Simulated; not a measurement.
# Y3Ga3Mg3, a composed functional: a self-consistent calculation at fixed positions

Program: an electronic-structure code (development build), plane waves with its own PAW datasets. The cell is strained, with displaced atoms. It was generated, and needn't be a real material.

## Input

Lengths are in Å, energies in eV and positions fractional. Keys for the starting density, mixing and convergence are left out.

```yaml
crystal:
  lattice:
    - [3.693528, 6.418083, -0.010135]
    - [-3.70313, 6.423627, -0.008016]
    - [-0.001289, -0.006373, 4.498959]
  atoms:
    - { symbol: "Y", position: [0.574086, 0.427877, 0.474541] }
    - { symbol: "Y", position: [0.44155, 0.055168, 0.540166] }
    - { symbol: "Y", position: [0.959329, 0.598408, 0.569867] }
    - { symbol: Ga, position: [0.35859, 0.303996, 0.973887] }
    - { symbol: Ga, position: [0.736081, 0.618935, 0.994894] }
    - { symbol: Ga, position: [0.966894, 0.014896, 0.538778] }
    - { symbol: Mg, position: [0.293914, 0.767894, 0.002716] }
    - { symbol: Mg, position: [0.812446, 0.012483, 0.067109] }
    - { symbol: Mg, position: [0.957234, 0.292304, 0.03246] }
kpoints:
  mp_grid: { grid: [2, 2, 2], shift: [0, 0, 0] }
magnetization:
  spin_polarized: false
scf:
  occupations: { method: methfessel_paxton, width: 0.0288 }
hamiltonian:
  pseudopotentials: { kind: paw }
  xc: { exchange: pbesol, correlation: pbesol, exx: { coeff: 0.336 } }
basis:
  ecutwfc: 420
```

## Result

The hybrid ran on the mesh above. Its free energy and density were then corrected to a 3×3×4 mesh, by adding the change that a PBEsol run showed between the two meshes.

- Free energy: -28485.8230 eV per cell, -3165.0914 eV per atom (its zero depends on the PAW datasets)
- Valence electrons: 102
- k-points at the start of the run: 8
- Spin: not polarised

Electrons near each atom are the smooth valence density's integral over a sphere (radii in Å: Y 1.40, Ga 1.40, Mg 1.40). The spheres may overlap, only waves up to 11 Å⁻¹ are summed, and the values aren't ionic charges.

| Atom | Electrons |
|---|---|
| Y 1 | 8.78 |
| Y 2 | 8.82 |
| Y 3 | 8.89 |
| Ga 4 | 12.15 |
| Ga 5 | 12.38 |
| Ga 6 | 12.08 |
| Mg 7 | 8.84 |
| Mg 8 | 9.12 |
| Mg 9 | 9.26 |

Long-wave Fourier components of the smooth valence density, as its integral over the cell times exp(-iG·r), in electrons:

| h k l | d, Å | Re | Im |
|---|---|---|---|
| 1 1 0 | 6.421 | 2.31 | 0.64 |
| 0 1 0 | 6.414 | -0.26 | -6.51 |
| 1 0 0 | 6.405 | 5.07 | 10.3 |
| 0 0 1 | 4.499 | 13.8 | 3.43 |
| 1 2 0 | 3.707 | 22.3 | 13.4 |
| 2 1 0 | 3.703 | 14.7 | -5.24 |
| 1 -1 0 | 3.698 | 12.6 | -6.21 |
| 1 1 -1 | 3.689 | -4.51 | -1.26 |
| 1 0 -1 | 3.685 | -7.09 | -1.31 |
| 0 1 -1 | 3.685 | -8.58 | 0.63 |
| 0 1 1 | 3.682 | -11.5 | -1.23 |
| 1 1 1 | 3.680 | -6.77 | -12.1 |
| 1 0 1 | 3.678 | 0.84 | 0.04 |
| 2 2 0 | 3.210 | 11.4 | 0.06 |

This state isn't known to be the ground state.
